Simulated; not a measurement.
# PdTm, PBEsol: a self-consistent calculation at fixed positions

Program: an electronic-structure code (development build), plane waves with its own PAW datasets. The cell matches entry 1523877 of the Crystallography Open Database, at 0.973 times its volume per atom.

## Input

Lengths are in Å, energies in eV and positions fractional. Keys for the starting density, mixing and convergence are left out.

```yaml
crystal:
  lattice:
    - [3.40565221, 0.0, 0.0]
    - [0.0, 3.40565221, 0.0]
    - [0.0, 0.0, 3.40565221]
  atoms:
    - { symbol: Pd, position: [0.0, 0.0, 0.0], spin: 1, spin_axis: [0.0, 0.0, 1.0] }
    - { symbol: Tm, position: [0.5, 0.5, 0.5], spin: -2, spin_axis: [0.0, 0.0, 1.0] }
kpoints:
  mp_grid: { grid: [5, 5, 5], shift: [0.0, 0.0, 0.0] }
magnetization:
  noncollinear: true
  spin_orbit: false
scf:
  occupations: { method: fermi_dirac, width: 0.0203 }
hamiltonian:
  pseudopotentials: { kind: paw }
  xc: pbesol
basis:
  ecutwfc: 420
```

## Result

- Free energy: -19703.6166 eV per cell, -9851.8083 eV per atom (its zero depends on the PAW datasets)
- Energy extrapolated to zero smearing: -19703.6085 eV per cell
- Valence electrons: 41
- k-points at the start of the run: 10
- Spin: spinor wavefunctions
- Total spin moment of the cell: about (0.0, 0.0, -1.3) μB

Electrons near each atom are the smooth valence density's integral over a sphere (radii in Å: Pd 1.40, Tm 1.40). The spheres may overlap, only waves up to 11 Å⁻¹ are summed, and the values aren't ionic charges. The spin moments are the program's own, under a smooth weight round each atom that overlaps its neighbours', so an atom can show some of a neighbour's spin and they needn't add up to the total.

| Atom | Electrons | Spin moment (x, y, z), μB |
|---|---|---|
| Pd 1 | 17.26 | 0.00, 0.00, 0.02 |
| Tm 2 | 21.02 | 0.00, 0.00, -1.29 |

Long-wave Fourier components of the smooth valence density, as its integral over the cell times exp(-iG·r), in electrons:

| h k l | d, Å | Re | Im |
|---|---|---|---|
| 0 0 1 | 3.406 | -4.08 | 0.00 |
| 0 1 0 | 3.406 | -4.08 | 0.00 |
| 1 0 0 | 3.406 | -4.08 | 0.00 |
| 0 1 1 | 2.408 | 23.0 | 0.00 |
| 0 1 -1 | 2.408 | 23.0 | 0.00 |
| 1 0 1 | 2.408 | 23.0 | 0.00 |
| 1 0 -1 | 2.408 | 23.0 | 0.00 |
| 1 1 0 | 2.408 | 23.0 | 0.00 |
| 1 -1 0 | 2.408 | 23.0 | 0.00 |
| 1 1 1 | 1.966 | -4.32 | 0.00 |
| 1 1 -1 | 1.966 | -4.32 | 0.00 |
| 1 -1 1 | 1.966 | -4.32 | 0.00 |
| 1 -1 -1 | 1.966 | -4.32 | 0.00 |
| 0 0 2 | 1.703 | 15.3 | 0.00 |

This state isn't known to be the ground state. An open f shell has many self-consistent states, and a run often ends in a higher one.
